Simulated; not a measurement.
# V2O6Y2, PBE +U: a self-consistent calculation at fixed positions

Program: an electronic-structure code (development build), plane waves with its own PAW datasets. The cell is a known structure type with other elements put in, at an estimated volume. It was generated, and needn't be a real material.

## Input

Lengths are in Å, energies in eV and positions fractional. Keys for the starting density, mixing and convergence are left out.

```yaml
crystal:
  lattice:
    - [0.0, 4.02373921, 4.02373921]
    - [4.02373921, 0.0, 4.02373921]
    - [4.02373921, 4.02373921, 0.0]
  atoms:
    - { symbol: V, position: [0.0, 0.0, 0.0], spin: 2.0 }
    - { symbol: V, position: [0.5, 0.5, 0.5], spin: -2.0 }
    - { symbol: O, position: [0.75, 0.25, 0.25] }
    - { symbol: O, position: [0.25, 0.75, 0.75] }
    - { symbol: O, position: [0.25, 0.75, 0.25] }
    - { symbol: O, position: [0.75, 0.25, 0.75] }
    - { symbol: O, position: [0.25, 0.25, 0.75] }
    - { symbol: O, position: [0.75, 0.75, 0.25] }
    - { symbol: "Y", position: [0.25, 0.25, 0.25] }
    - { symbol: "Y", position: [0.75, 0.75, 0.75] }
kpoints:
  mp_grid: { grid: [4, 4, 4], shift: [0.0, 0.0, 0.0] }
magnetization:
  spin_polarized: true
scf:
  occupations: { method: fermi_dirac }
hamiltonian:
  pseudopotentials: { kind: paw }
  xc: pbe
  hubbard:
    sites: [{ species: V, l: d, u_eff: 2.84 }]
    projectors: all-electron-ortho-atomic
basis:
  ecutwfc: 420
```

## Result

- Free energy: -16933.4670 eV per cell, -1693.3467 eV per atom (its zero depends on the PAW datasets)
- Energy extrapolated to zero smearing: -16933.4659 eV per cell
- Valence electrons: 84
- k-points at the start of the run: 36 (the crystal's symmetry wasn't imposed)
- Spin: collinear
- Total spin moment of the cell: about 0.0 μB

Electrons near each atom are the smooth valence density's integral over a sphere (radii in Å: V 1.40, O 0.95, Y 1.40). The spheres may overlap, only waves up to 11 Å⁻¹ are summed, and the values aren't ionic charges. The spin moments are the program's own, from other spheres that don't overlap.

| Atom | Electrons | Spin moment, μB |
|---|---|---|
| V 1 | 12.80 | 1.49 |
| V 2 | 12.80 | -1.49 |
| O 3 | 5.67 | 0.00 |
| O 4 | 5.67 | 0.00 |
| O 5 | 5.67 | 0.00 |
| O 6 | 5.67 | 0.00 |
| O 7 | 5.67 | 0.00 |
| O 8 | 5.67 | 0.00 |
| Y 9 | 8.48 | 0.00 |
| Y 10 | 8.48 | 0.00 |

Long-wave Fourier components of the smooth valence density, as the integral over the cell of the density times exp(-iG·r), in electrons:

| h k l | d, Å | Re | Im |
|---|---|---|---|
| 0 0 1 | 4.646 | -0.02 | 0.00 |
| 0 1 0 | 4.646 | 0.02 | 0.00 |
| 0 1 1 | 4.024 | 16.5 | 0.00 |
| 1 0 1 | 4.024 | 16.5 | 0.00 |
| 1 1 0 | 4.024 | 16.5 | 0.00 |
| 0 1 -1 | 2.845 | 16.9 | 0.00 |
| 1 0 -1 | 2.845 | 16.8 | 0.00 |
| 1 1 2 | 2.845 | 16.8 | 0.00 |
| 1 2 1 | 2.845 | 16.8 | 0.00 |
| 1 -1 0 | 2.845 | 16.8 | 0.00 |
| 2 1 1 | 2.845 | 16.7 | 0.00 |
| 0 1 2 | 2.426 | -0.11 | 0.00 |
| 0 2 1 | 2.426 | 0.12 | 0.00 |
| 1 0 2 | 2.426 | -0.06 | 0.00 |

This state isn't known to be the ground state.
